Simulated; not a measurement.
# FeCr2S4, PBE +U with spin-orbit coupling: a self-consistent calculation at fixed positions

Program: an electronic-structure code (development build), plane waves with its own PAW datasets. The cell is a known structure type with other elements put in, then strained and with its atoms displaced. It was generated, and needn't be a real material.

## Input

Lengths are in Å, energies in eV and positions fractional. Keys for the starting density, mixing and convergence are left out.

```yaml
crystal:
  lattice:
    - [-0.024416, 3.354627, -0.02195]
    - [5.908939, -0.04229, 0.005561]
    - [-2.961906, 1.736537, -5.938626]
  atoms:
    - { symbol: Fe, position: [0.080427, 0.00979, 0.045569], spin: 4, spin_axis: [-0.43178, 0.25315, -0.86572] }
    - { symbol: Cr, position: [0.228575, 0.767712, 0.52869], spin: -3, spin_axis: [-0.43178, 0.25315, -0.86572] }
    - { symbol: Cr, position: [0.772112, 0.247426, 0.505421], spin: 3, spin_axis: [-0.43178, 0.25315, -0.86572] }
    - { symbol: S, position: [0.271307, 0.906824, 0.269972] }
    - { symbol: S, position: [0.633043, 0.087892, 0.760508] }
    - { symbol: S, position: [0.875554, 0.456955, 0.254235] }
    - { symbol: S, position: [0.119285, 0.571783, 0.71328] }
kpoints:
  mp_grid: { grid: [6, 4, 3], shift: [0.0, 0.0, 0.5] }
magnetization:
  noncollinear: true
  spin_orbit: true
scf:
  occupations: { method: cold, width: 0.11 }
hamiltonian:
  pseudopotentials: { kind: paw_fr }
  xc: pbe
  hubbard:
    projectors: all-electron-ortho-atomic
    sites:
      - { species: Cr, l: d, u_eff: 6.23 }
      - { species: Fe, l: d, u_eff: 6.79 }
basis:
  ecutwfc: 420
```

## Result

- Free energy: -14836.9634 eV per cell, -2119.5662 eV per atom (its zero depends on the PAW datasets)
- Energy extrapolated to zero smearing: -14836.9622 eV per cell
- Valence electrons: 68
- k-points at the start of the run: 72
- Spin: spinor wavefunctions
- Total spin moment of the cell: about (9.5, -2.8, 1.4) μB

Electrons near each atom are the smooth valence density's integral over a sphere (radii in Å: Fe 1.40, Cr 1.40, S 1.32). The spheres may overlap, only waves up to 11 Å⁻¹ are summed, and the values aren't ionic charges. The spin moments are the program's own, under a smooth weight round each atom that overlaps its neighbours', so an atom can show some of a neighbour's spin and they needn't add up to the total.

| Atom | Electrons | Spin moment (x, y, z), μB |
|---|---|---|
| Fe 1 | 15.37 | 3.21, -0.91, 0.44 |
| Cr 2 | 13.80 | 2.89, -0.86, 0.43 |
| Cr 3 | 13.47 | 3.10, -0.92, 0.44 |
| S 4 | 5.70 | 0.08, -0.02, 0.01 |
| S 5 | 5.48 | -0.09, 0.03, -0.01 |
| S 6 | 5.37 | -0.19, 0.06, -0.03 |
| S 7 | 5.67 | -0.05, 0.02, -0.01 |

Eigenvalues of the Hubbard occupation matrices (spin and orbital together):

- Fe 1 3d: 0.04 0.06 0.10 0.15 0.98 0.98 0.99 0.99 0.99 1.00
- Cr 2 3d: 0.04 0.07 0.07 0.14 0.28 0.57 0.66 0.97 0.98 0.99
- Cr 3 3d: 0.04 0.04 0.06 0.13 0.18 0.59 0.72 0.99 0.99 0.99

Long-wave Fourier components of the smooth valence density, as its integral over the cell times exp(-iG·r), in electrons:

| h k l | d, Å | Re | Im |
|---|---|---|---|
| 0 0 1 | 5.925 | -12.3 | -1.52 |
| 0 1 0 | 5.288 | 14.6 | -0.03 |
| 0 1 -1 | 5.287 | 12.9 | 1.72 |
| 0 1 1 | 3.284 | 10.0 | -3.93 |
| 0 1 -2 | 3.284 | 8.46 | 3.10 |
| 1 0 1 | 3.238 | 5.22 | -8.89 |
| 1 0 0 | 3.216 | 14.8 | -6.39 |
| 0 0 2 | 2.962 | 17.3 | -10.1 |
| 0 2 -1 | 2.954 | 21.1 | 2.56 |
| 1 -1 1 | 2.935 | 22.7 | -9.45 |
| 1 1 0 | 2.899 | 26.1 | -6.48 |
| 0 2 0 | 2.644 | -1.66 | -0.17 |
| 0 2 -2 | 2.644 | -11.1 | 3.02 |
| 1 -1 2 | 2.642 | -3.90 | -4.42 |

This state isn't known to be the ground state.
